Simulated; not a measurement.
# Gd2CuO4, PBE: a self-consistent calculation at fixed positions

Program: an electronic-structure code (development build), plane waves with its own PAW datasets. The cell is a known structure type with other elements put in, then strained and with its atoms displaced. It was generated, and needn't be a real material.

## Input

Lengths are in Å, energies in eV and positions fractional. Keys for the starting density, mixing and convergence are left out.

```yaml
crystal:
  lattice:
    - [0.009501, 3.913164, -0.01151]
    - [3.927732, 0.009501, 0.016876]
    - [1.942553, 1.979108, -6.05807]
  atoms:
    - { symbol: Gd, position: [0.310095, 0.408104, 0.30959] }
    - { symbol: Gd, position: [0.604843, 0.612448, 0.70473] }
    - { symbol: Cu, position: [0.074625, 0.948475, 0.9777] }
    - { symbol: O, position: [0.438744, 0.945452, 0.050532] }
    - { symbol: O, position: [0.954357, 0.531771, 0.021478] }
    - { symbol: O, position: [0.800941, 0.269637, 0.509337] }
    - { symbol: O, position: [0.295869, 0.69769, 0.511077] }
kpoints:
  mp_grid: { grid: [5, 5, 3], shift: [0.0, 0.5, 0.0] }
magnetization:
  spin_polarized: false
scf:
  occupations: { method: fermi_dirac }
  lower_state_search: "off"
hamiltonian:
  pseudopotentials: { kind: paw }
  xc: pbe
basis:
  ecutwfc: 420
```

## Result

- Free energy: -27549.1390 eV per cell, -3935.5913 eV per atom (its zero depends on the PAW datasets)
- Energy extrapolated to zero smearing: -27548.4409 eV per cell
- Valence electrons: 79
- k-points at the start of the run: 38
- Spin: not polarised

Electrons near each atom are the smooth valence density's integral over a sphere (radii in Å: Gd 1.40, Cu 1.40, O 0.95). The spheres may overlap, only waves up to 11 Å⁻¹ are summed, and the values aren't ionic charges.

| Atom | Electrons |
|---|---|
| Gd 1 | 16.28 |
| Gd 2 | 16.14 |
| Cu 3 | 20.36 |
| O 4 | 5.77 |
| O 5 | 5.75 |
| O 6 | 5.74 |
| O 7 | 5.80 |

Long-wave Fourier components of the smooth valence density, as its integral over the cell times exp(-iG·r), in electrons:

| h k l | d, Å | Re | Im |
|---|---|---|---|
| 0 0 1 | 6.061 | 7.12 | 1.09 |
| 0 1 0 | 3.746 | -7.37 | 8.72 |
| 1 0 1 | 3.730 | 1.18 | -7.65 |
| 0 1 1 | 3.727 | 8.96 | 9.74 |
| 1 0 0 | 3.717 | -0.01 | -11.5 |
| 0 0 2 | 3.030 | 14.2 | 0.44 |
| 0 1 -1 | 2.829 | 31.5 | 5.51 |
| 1 0 2 | 2.819 | 32.9 | 1.90 |
| 0 1 2 | 2.804 | 29.5 | 5.64 |
| 1 0 -1 | 2.803 | 29.8 | -3.21 |
| 1 1 1 | 2.779 | 16.0 | 3.54 |
| 1 -1 0 | 2.765 | 11.8 | -2.62 |
| 1 1 0 | 2.528 | 13.9 | -6.53 |
| 1 -1 1 | 2.526 | 9.21 | -12.1 |

This state isn't known to be the ground state.
